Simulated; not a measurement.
# P4Nb4Zr4, r2SCAN: a self-consistent calculation at fixed positions

Program: an electronic-structure code (development build), plane waves with its own PAW datasets. The cell is a known structure type with other elements put in, then strained and with its atoms displaced. It was generated, and needn't be a real material.

## Input

Lengths are in Å, energies in eV and positions fractional. Keys for the starting density, mixing and convergence are left out.

```yaml
crystal:
  lattice:
    - [6.620808, 0.00417, -0.003948]
    - [0.002235, 3.576307, -0.01436]
    - [-0.004729, -0.032097, 7.936577]
  atoms:
    - { symbol: P, position: [0.768314, 0.242079, 0.60495] }
    - { symbol: P, position: [0.739544, 0.756808, 0.118108] }
    - { symbol: P, position: [0.264483, 0.255571, 0.889226] }
    - { symbol: P, position: [0.239002, 0.759262, 0.392411] }
    - { symbol: Nb, position: [0.125472, 0.256224, 0.552168] }
    - { symbol: Nb, position: [0.377289, 0.75845, 0.047764] }
    - { symbol: Nb, position: [0.628213, 0.255165, 0.957312] }
    - { symbol: Nb, position: [0.880626, 0.746465, 0.459559] }
    - { symbol: Zr, position: [0.039629, 0.23916, 0.17789] }
    - { symbol: Zr, position: [0.460248, 0.754189, 0.672597] }
    - { symbol: Zr, position: [0.537754, 0.259383, 0.329366] }
    - { symbol: Zr, position: [0.966324, 0.757461, 0.831383] }
kpoints:
  mp_grid: { grid: [3, 5, 3], shift: [0.0, 0.5, 0.0] }
magnetization:
  spin_polarized: false
scf:
  occupations: { method: methfessel_paxton, width: 0.1321 }
  lower_state_search: "off"
hamiltonian:
  pseudopotentials: { kind: paw }
  xc: r2scan
basis:
  ecutwfc: 500
```

## Result

- Free energy: -38080.0066 eV per cell, -3173.3339 eV per atom (its zero depends on the PAW datasets)
- Energy extrapolated to zero smearing: -38080.0058 eV per cell
- Valence electrons: 120
- k-points at the start of the run: 23
- Spin: not polarised

Electrons near each atom are the smooth valence density's integral over a sphere (radii in Å: P 1.39, Nb 1.40, Zr 1.40). The spheres may overlap, only waves up to 11 Å⁻¹ are summed, and the values aren't ionic charges.

| Atom | Electrons |
|---|---|
| P 1 | 5.51 |
| P 2 | 5.39 |
| P 3 | 5.41 |
| P 4 | 5.42 |
| Nb 5 | 12.18 |
| Nb 6 | 12.11 |
| Nb 7 | 12.09 |
| Nb 8 | 12.24 |
| Zr 9 | 10.19 |
| Zr 10 | 10.18 |
| Zr 11 | 10.20 |
| Zr 12 | 10.19 |

Long-wave Fourier components of the smooth valence density, as its integral over the cell times exp(-iG·r), in electrons:

| h k l | d, Å | Re | Im |
|---|---|---|---|
| 0 0 1 | 7.936 | -0.43 | 0.04 |
| 1 0 0 | 6.621 | 0.48 | -0.54 |
| 1 0 -1 | 5.087 | -12.7 | -0.31 |
| 1 0 1 | 5.081 | -11.7 | 0.86 |
| 0 0 2 | 3.968 | 14.5 | -0.97 |
| 0 1 0 | 3.576 | 0.56 | 0.00 |
| 1 0 -2 | 3.405 | 8.16 | 0.81 |
| 1 0 2 | 3.402 | -8.32 | 0.90 |
| 2 0 0 | 3.310 | 15.5 | 0.01 |
| 0 1 -1 | 3.270 | 9.90 | 0.14 |
| 0 1 1 | 3.251 | -8.13 | 0.13 |
| 1 1 0 | 3.148 | 0.84 | -0.32 |
| 1 -1 0 | 3.145 | 0.16 | -0.44 |
| 2 0 -1 | 3.057 | 2.34 | -0.20 |

This state isn't known to be the ground state.
